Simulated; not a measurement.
# P2Li2S8Zn2, PBE: a self-consistent calculation at fixed positions

Program: an electronic-structure code (development build), plane waves with its own PAW datasets. The cell is a slab in vacuum. It was generated, and needn't be a real material.

## Input

Lengths are in Å, energies in eV and positions fractional. Keys for the starting density, mixing and convergence are left out.

```yaml
crystal:
  lattice:
    - [5.789087, 0.0, 0.0]
    - [2.618526, -4.941766, 0.0]
    - [0.0, 0.0, 22.172969]
  atoms:
    - { symbol: P, position: [0.034587, 0.106257, 0.106238] }
    - { symbol: P, position: [0.601386, 0.809106, 0.315112] }
    - { symbol: Li, position: [0.390014, 0.41736, 0.048137] }
    - { symbol: Li, position: [0.950282, 0.138507, 0.262471] }
    - { symbol: S, position: [0.067807, 0.875003, 0.036] }
    - { symbol: S, position: [0.658058, 0.561762, 0.240889] }
    - { symbol: S, position: [0.990946, 0.900761, 0.174092] }
    - { symbol: S, position: [0.575382, 0.600009, 0.382604] }
    - { symbol: S, position: [0.331759, 0.170145, 0.127467] }
    - { symbol: S, position: [0.917777, 0.877779, 0.341648] }
    - { symbol: S, position: [0.741413, 0.46234, 0.085241] }
    - { symbol: S, position: [0.319608, 0.17789, 0.294585] }
    - { symbol: Zn, position: [0.66317, 0.806358, 0.152881] }
    - { symbol: Zn, position: [0.232394, 0.487852, 0.367732] }
kpoints:
  mp_grid: { grid: [4, 4, 1], shift: [0.5, 0.0, 0.0] }
magnetization:
  spin_polarized: false
scf:
  occupations: { method: fermi_dirac }
  lower_state_search: "off"
hamiltonian:
  pseudopotentials: { kind: paw }
  xc: pbe
basis:
  ecutwfc: 420
```

## Result

- Free energy: -15781.9745 eV per cell, -1127.2839 eV per atom (its zero depends on the PAW datasets)
- Energy extrapolated to zero smearing: -15781.9714 eV per cell
- Valence electrons: 88
- k-points at the start of the run: 8
- Spin: not polarised

Electrons near each atom are the smooth valence density's integral over a sphere (radii in Å: P 1.39, Li 1.40, S 1.32, Zn 1.40). The spheres may overlap, only waves up to 11 Å⁻¹ are summed, and the values aren't ionic charges.

| Atom | Electrons |
|---|---|
| P 1 | 6.07 |
| P 2 | 5.70 |
| Li 3 | 2.83 |
| Li 4 | 3.21 |
| S 5 | 5.53 |
| S 6 | 5.48 |
| S 7 | 5.65 |
| S 8 | 5.57 |
| S 9 | 5.72 |
| S 10 | 5.50 |
| S 11 | 5.61 |
| S 12 | 5.57 |
| Zn 13 | 11.73 |
| Zn 14 | 11.42 |

Long-wave Fourier components of the smooth valence density, as its integral over the cell times exp(-iG·r), in electrons:

| h k l | d, Å | Re | Im |
|---|---|---|---|
| 0 0 1 | 22.173 | 12.2 | -64.2 |
| 0 0 2 | 11.086 | -15.4 | -6.27 |
| 0 0 3 | 7.391 | 8.65 | -19.1 |
| 0 0 4 | 5.543 | -25.7 | -12.1 |
| 1 0 0 | 5.115 | -1.31 | 2.20 |
| 1 0 1 | 4.984 | 7.24 | 9.74 |
| 1 0 -1 | 4.984 | -0.14 | 4.30 |
| 0 1 0 | 4.942 | -1.19 | 11.3 |
| 1 1 0 | 4.872 | -5.44 | 0.61 |
| 0 1 1 | 4.823 | 19.5 | 0.43 |
| 0 1 -1 | 4.823 | 2.42 | 0.76 |
| 1 1 1 | 4.759 | 0.93 | 0.67 |
| 1 1 -1 | 4.759 | 2.21 | -15.3 |
| 1 0 2 | 4.645 | 16.5 | -7.12 |

This state isn't known to be the ground state.
